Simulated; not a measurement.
# V2O4, PBE: a self-consistent calculation at fixed positions

Program: an electronic-structure code (development build), plane waves with its own PAW datasets. The cell is a known structure type with other elements put in, at an estimated volume. It was generated, and needn't be a real material.

## Input

Lengths are in Å, energies in eV and positions fractional. Keys for the starting density, mixing and convergence are left out.

```yaml
crystal:
  lattice:
    - [4.58231223, 0.0, 0.0]
    - [0.0, 4.58231223, 0.0]
    - [0.0, 0.0, 3.01219063]
  atoms:
    - { symbol: V, position: [0.0, 0.0, 0.0], spin: 1.0 }
    - { symbol: V, position: [0.5, 0.5, 0.5], spin: -1.0 }
    - { symbol: O, position: [0.304, 0.304, 0.0] }
    - { symbol: O, position: [0.696, 0.696, 0.0] }
    - { symbol: O, position: [0.804, 0.196, 0.5] }
    - { symbol: O, position: [0.196, 0.804, 0.5] }
kpoints:
  mp_grid: { grid: [4, 4, 6], shift: [0.0, 0.0, 0.0] }
magnetization:
  spin_polarized: true
scf:
  occupations: { method: fermi_dirac, width: 0.0283 }
  lower_state_search: "off"
hamiltonian:
  pseudopotentials: { kind: paw }
  xc: pbe
basis:
  ecutwfc: 420
```

## Result

- Free energy: -8098.4761 eV per cell, -1349.7460 eV per atom (its zero depends on the PAW datasets)
- Energy extrapolated to zero smearing: -8098.4709 eV per cell
- Valence electrons: 50
- k-points at the start of the run: 28
- Spin: collinear
- Total spin moment of the cell: about -2.0 μB

Electrons near each atom are the smooth valence density's integral over a sphere (radii in Å: V 1.40, O 0.95). The spheres may overlap, only waves up to 11 Å⁻¹ are summed, and the values aren't ionic charges. The spin moments are the program's own, from other spheres that don't overlap.

| Atom | Electrons | Spin moment, μB |
|---|---|---|
| V 1 | 12.94 | -0.89 |
| V 2 | 12.94 | -0.89 |
| O 3 | 5.69 | 0.07 |
| O 4 | 5.69 | 0.07 |
| O 5 | 5.69 | 0.07 |
| O 6 | 5.69 | 0.07 |

Long-wave Fourier components of the smooth valence density, as its integral over the cell times exp(-iG·r), in electrons:

| h k l | d, Å | Re | Im |
|---|---|---|---|
| 1 1 0 | 3.240 | 19.1 | 0.00 |
| 1 -1 0 | 3.240 | 19.1 | 0.00 |
| 0 1 1 | 2.517 | 9.05 | 0.00 |
| 0 1 -1 | 2.517 | 9.05 | 0.00 |
| 1 0 1 | 2.517 | 9.05 | 0.00 |
| 1 0 -1 | 2.517 | 9.05 | 0.00 |
| 0 2 0 | 2.291 | 2.06 | 0.00 |
| 2 0 0 | 2.291 | 2.06 | 0.00 |
| 1 1 1 | 2.206 | -12.2 | 0.00 |
| 1 1 -1 | 2.206 | -12.2 | 0.00 |
| 1 -1 1 | 2.206 | 12.2 | 0.00 |
| 1 -1 -1 | 2.206 | 12.2 | 0.00 |
| 1 2 0 | 2.049 | 7.38 | 0.00 |
| 1 -2 0 | 2.049 | -7.38 | 0.00 |

This state isn't known to be the ground state.
